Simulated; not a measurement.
# Ti4O6, a composed functional: a self-consistent calculation at fixed positions

Program: an electronic-structure code (development build), plane waves with its own PAW datasets. The cell matches entry 1010582 of the Crystallography Open Database, at 1.000 times its volume per atom.

## Input

Lengths are in Å, energies in eV and positions fractional. Keys for the starting density, mixing and convergence are left out.

```yaml
crystal:
  lattice:
    - [5.42, 0.0, 0.0]
    - [2.96542, 4.53682, 0.0]
    - [2.96542, 1.6044, 4.24365]
  atoms:
    - { symbol: Ti, position: [0.1, 0.1, 0.1] }
    - { symbol: Ti, position: [0.4, 0.4, 0.4] }
    - { symbol: Ti, position: [0.9, 0.9, 0.9] }
    - { symbol: Ti, position: [0.6, 0.6, 0.6] }
    - { symbol: O, position: [0.7, 0.8, 0.25] }
    - { symbol: O, position: [0.25, 0.7, 0.8] }
    - { symbol: O, position: [0.8, 0.25, 0.7] }
    - { symbol: O, position: [0.3, 0.2, 0.75] }
    - { symbol: O, position: [0.75, 0.3, 0.2] }
    - { symbol: O, position: [0.2, 0.75, 0.3] }
kpoints:
  mp_grid: { grid: [3, 3, 3], shift: [0, 0, 0] }
magnetization:
  spin_polarized: false
scf:
  occupations: { method: fermi_dirac }
hamiltonian:
  pseudopotentials: { kind: paw }
  xc: { preset: r2scan0, exx: 0.274 }
basis:
  ecutwfc: 500
```

## Result

The hybrid ran on the mesh above. Its free energy and density were then corrected to a 4×4×4 mesh, by adding the change that an r2SCAN run showed between the two meshes.

- Free energy: -13406.0847 eV per cell, -1340.6085 eV per atom (its zero depends on the PAW datasets)
- Valence electrons: 84
- k-points at the start of the run: 6
- Spin: not polarised

Electrons near each atom are the smooth valence density's integral over a sphere (radii in Å: Ti 1.40, O 0.95). The spheres may overlap, only waves up to 11 Å⁻¹ are summed, and the values aren't ionic charges.

| Atom | Electrons |
|---|---|
| Ti 1 | 15.60 |
| Ti 2 | 15.60 |
| Ti 3 | 15.60 |
| Ti 4 | 15.60 |
| O 5 | 6.45 |
| O 6 | 6.45 |
| O 7 | 6.45 |
| O 8 | 6.45 |
| O 9 | 6.45 |
| O 10 | 6.45 |

Long-wave Fourier components of the smooth valence density, as its integral over the cell times exp(-iG·r), in electrons:

| h k l | d, Å | Re | Im |
|---|---|---|---|
| 0 1 1 | 3.732 | 19.8 | 0.00 |
| 1 0 1 | 3.732 | 19.8 | 0.00 |
| 1 1 0 | 3.732 | 19.8 | 0.00 |
| 1 1 2 | 2.704 | -29.2 | 0.00 |
| 1 2 1 | 2.704 | -29.2 | 0.00 |
| 2 1 1 | 2.704 | -29.2 | 0.00 |
| 0 1 -1 | 2.579 | 17.1 | 0.00 |
| 1 0 -1 | 2.579 | 17.1 | 0.00 |
| 1 -1 0 | 2.579 | 17.1 | 0.00 |
| 2 2 2 | 2.264 | -40.3 | 0.00 |
| 0 2 1 | 2.241 | 8.74 | 0.00 |
| 1 0 2 | 2.241 | 8.74 | 0.00 |
| 0 1 2 | 2.241 | -8.74 | 0.00 |
| 1 2 0 | 2.241 | -8.74 | 0.00 |

This state isn't known to be the ground state.
